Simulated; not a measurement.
# Pb2O7N2F2, a composed functional: a self-consistent calculation at fixed positions

Program: an electronic-structure code (development build), plane waves with its own PAW datasets. The cell is strained, with displaced atoms. It was generated, and needn't be a real material.

## Input

Lengths are in Å, energies in eV and positions fractional. Keys for the starting density, mixing and convergence are left out.

```yaml
crystal:
  lattice:
    - [-5.139733, 0.005958, 0.00189]
    - [-0.001794, 0.00203, 4.869834]
    - [-0.009573, 7.45699, 2.43803]
  atoms:
    - { symbol: Pb, position: [0.002664, 0.130391, 0.757279] }
    - { symbol: Pb, position: [0.998637, 0.882338, 0.229902] }
    - { symbol: O, position: [0.491728, 0.284124, 0.760184] }
    - { symbol: O, position: [0.522646, 0.037831, 0.239082] }
    - { symbol: O, position: [0.301043, 0.671038, 0.620101] }
    - { symbol: O, position: [0.683401, 0.303636, 0.370723] }
    - { symbol: O, position: [0.699024, 0.681832, 0.632621] }
    - { symbol: O, position: [0.285747, 0.337853, 0.36929] }
    - { symbol: "N", position: [0.48128, 0.557216, 0.67488] }
    - { symbol: "N", position: [0.493841, 0.231419, 0.329001] }
    - { symbol: F, position: [0.745358, 0.771875, 0.99865] }
    - { symbol: F, position: [0.252555, 0.763481, 0.012374] }
    - { symbol: O, position: [0.981039, 0.242553, 0.008664] }
kpoints:
  mp_grid: { grid: [4, 4, 3], shift: [0.5, 0.0, 0.5] }
magnetization:
  spin_polarized: false
scf:
  occupations: { method: fermi_dirac, width: 0.027 }
  lower_state_search: "off"
hamiltonian:
  pseudopotentials: { kind: paw }
  xc: { exchange: { b88: 0.44, slater: 0.56 }, correlation: vwn5 }
basis:
  ecutwfc: 420
```

## Result

- Free energy: -29906.4788 eV per cell, -2300.4984 eV per atom (its zero depends on the PAW datasets)
- Energy extrapolated to zero smearing: -29906.4539 eV per cell
- Valence electrons: 94
- k-points at the start of the run: 24
- Spin: not polarised

Electrons near each atom are the smooth valence density's integral over a sphere (radii in Å: Pb 1.40, O 0.95, N 1.02, F 0.96). The spheres may overlap, only waves up to 11 Å⁻¹ are summed, and the values aren't ionic charges.

| Atom | Electrons |
|---|---|
| Pb 1 | 11.79 |
| Pb 2 | 11.89 |
| O 3 | 5.88 |
| O 4 | 5.74 |
| O 5 | 6.36 |
| O 6 | 6.28 |
| O 7 | 5.93 |
| O 8 | 5.91 |
| N 9 | 7.26 |
| N 10 | 6.95 |
| F 11 | 6.56 |
| F 12 | 6.58 |
| O 13 | 5.48 |

Long-wave Fourier components of the smooth valence density, as its integral over the cell times exp(-iG·r), in electrons:

| h k l | d, Å | Re | Im |
|---|---|---|---|
| 0 0 1 | 7.456 | 2.26 | -0.83 |
| 1 0 0 | 5.140 | 1.05 | 0.12 |
| 0 1 1 | 4.630 | 11.2 | -1.91 |
| 0 1 0 | 4.628 | 7.79 | -2.14 |
| 1 0 1 | 4.236 | 14.0 | 1.13 |
| 1 0 -1 | 4.227 | 13.3 | 1.61 |
| 0 0 2 | 3.728 | -14.8 | -2.72 |
| 0 1 2 | 3.480 | 11.3 | 15.7 |
| 0 1 -1 | 3.477 | 10.3 | 16.9 |
| 1 1 1 | 3.443 | 15.0 | 1.09 |
| 1 -1 0 | 3.439 | 13.3 | 0.21 |
| 1 1 0 | 3.439 | 14.0 | 4.95 |
| 1 -1 -1 | 3.438 | 12.2 | -4.98 |
| 1 0 2 | 3.021 | 0.84 | -1.78 |

This state isn't known to be the ground state.
